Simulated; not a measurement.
# Bi2Rb2F12, a composed functional: a self-consistent calculation at fixed positions

Program: an electronic-structure code (development build), plane waves with its own PAW datasets. The cell is a known structure type with other elements put in, at an estimated volume, with no exact symmetry. It was generated, and needn't be a real material.

## Input

Lengths are in Å, energies in eV and positions fractional. Keys for the starting density, mixing and convergence are left out.

```yaml
crystal:
  lattice:
    - [5.40649091, 0.00247809, -0.05064046]
    - [0.00247809, 5.36360549, 0.15815253]
    - [-0.09716966, 0.30346837, 10.65177545]
  atoms:
    - { symbol: Bi, position: [0.950529, 0.026252, 0.251548] }
    - { symbol: Bi, position: [0.02254, 0.994353, 0.759907] }
    - { symbol: Rb, position: [0.528753, 0.504439, 0.002402] }
    - { symbol: Rb, position: [0.466198, 0.535577, 0.51666] }
    - { symbol: F, position: [0.264645, 0.703926, 0.25764] }
    - { symbol: F, position: [0.719959, 0.699307, 0.721299] }
    - { symbol: F, position: [0.691305, 0.295693, 0.242355] }
    - { symbol: F, position: [0.249648, 0.28552, 0.750889] }
    - { symbol: F, position: [0.306391, 0.132639, 0.116675] }
    - { symbol: F, position: [0.098342, 0.755067, 0.885175] }
    - { symbol: F, position: [0.715072, 0.846057, 0.095566] }
    - { symbol: F, position: [0.905702, 0.264844, 0.889688] }
    - { symbol: F, position: [0.763115, 0.081151, 0.616029] }
    - { symbol: F, position: [0.881261, 0.747374, 0.390826] }
    - { symbol: F, position: [0.303429, 0.87386, 0.615396] }
    - { symbol: F, position: [0.11112, 0.32782, 0.397073] }
kpoints:
  mp_grid: { grid: [4, 4, 2], shift: [0.0, 0.0, 0.5] }
magnetization:
  spin_polarized: false
scf:
  occupations: { method: fermi_dirac }
  lower_state_search: "off"
hamiltonian:
  pseudopotentials: { kind: paw }
  xc: { exchange: { b88: 0.18, rpw86: 0.82 }, correlation: lda }
basis:
  ecutwfc: 420
```

## Result

- Free energy: -41709.7559 eV per cell, -2606.8597 eV per atom (its zero depends on the PAW datasets)
- Energy extrapolated to zero smearing: -41709.6545 eV per cell
- Valence electrons: 132
- k-points at the start of the run: 16
- Spin: not polarised

Electrons near each atom are the smooth valence density's integral over a sphere (radii in Å: Bi 1.40, Rb 1.40, F 0.96). The spheres may overlap, only waves up to 11 Å⁻¹ are summed, and the values aren't ionic charges.

| Atom | Electrons |
|---|---|
| Bi 1 | 12.52 |
| Bi 2 | 13.01 |
| Rb 3 | 7.49 |
| Rb 4 | 7.50 |
| F 5 | 6.53 |
| F 6 | 6.59 |
| F 7 | 6.67 |
| F 8 | 6.69 |
| F 9 | 6.56 |
| F 10 | 6.77 |
| F 11 | 6.62 |
| F 12 | 6.64 |
| F 13 | 6.62 |
| F 14 | 6.64 |
| F 15 | 6.63 |
| F 16 | 6.55 |

Long-wave Fourier components of the smooth valence density, as its integral over the cell times exp(-iG·r), in electrons:

| h k l | d, Å | Re | Im |
|---|---|---|---|
| 0 0 1 | 10.637 | -0.33 | 1.66 |
| 1 0 0 | 5.406 | 20.1 | 1.84 |
| 0 1 0 | 5.357 | 16.9 | 2.81 |
| 0 0 2 | 5.318 | -25.4 | -2.33 |
| 0 1 1 | 4.900 | -1.03 | -0.59 |
| 1 0 -1 | 4.856 | -4.98 | -1.51 |
| 1 0 1 | 4.784 | 3.79 | 5.84 |
| 0 1 -1 | 4.677 | 4.21 | -6.88 |
| 0 1 2 | 3.889 | -18.9 | -13.0 |
| 1 0 -2 | 3.827 | -25.3 | -26.1 |
| 1 1 0 | 3.808 | 21.6 | 0.36 |
| 1 -1 0 | 3.802 | 26.4 | 6.23 |
| 1 0 2 | 3.757 | -18.6 | 27.1 |
| 0 1 -2 | 3.669 | -21.9 | 20.5 |

This state isn't known to be the ground state.
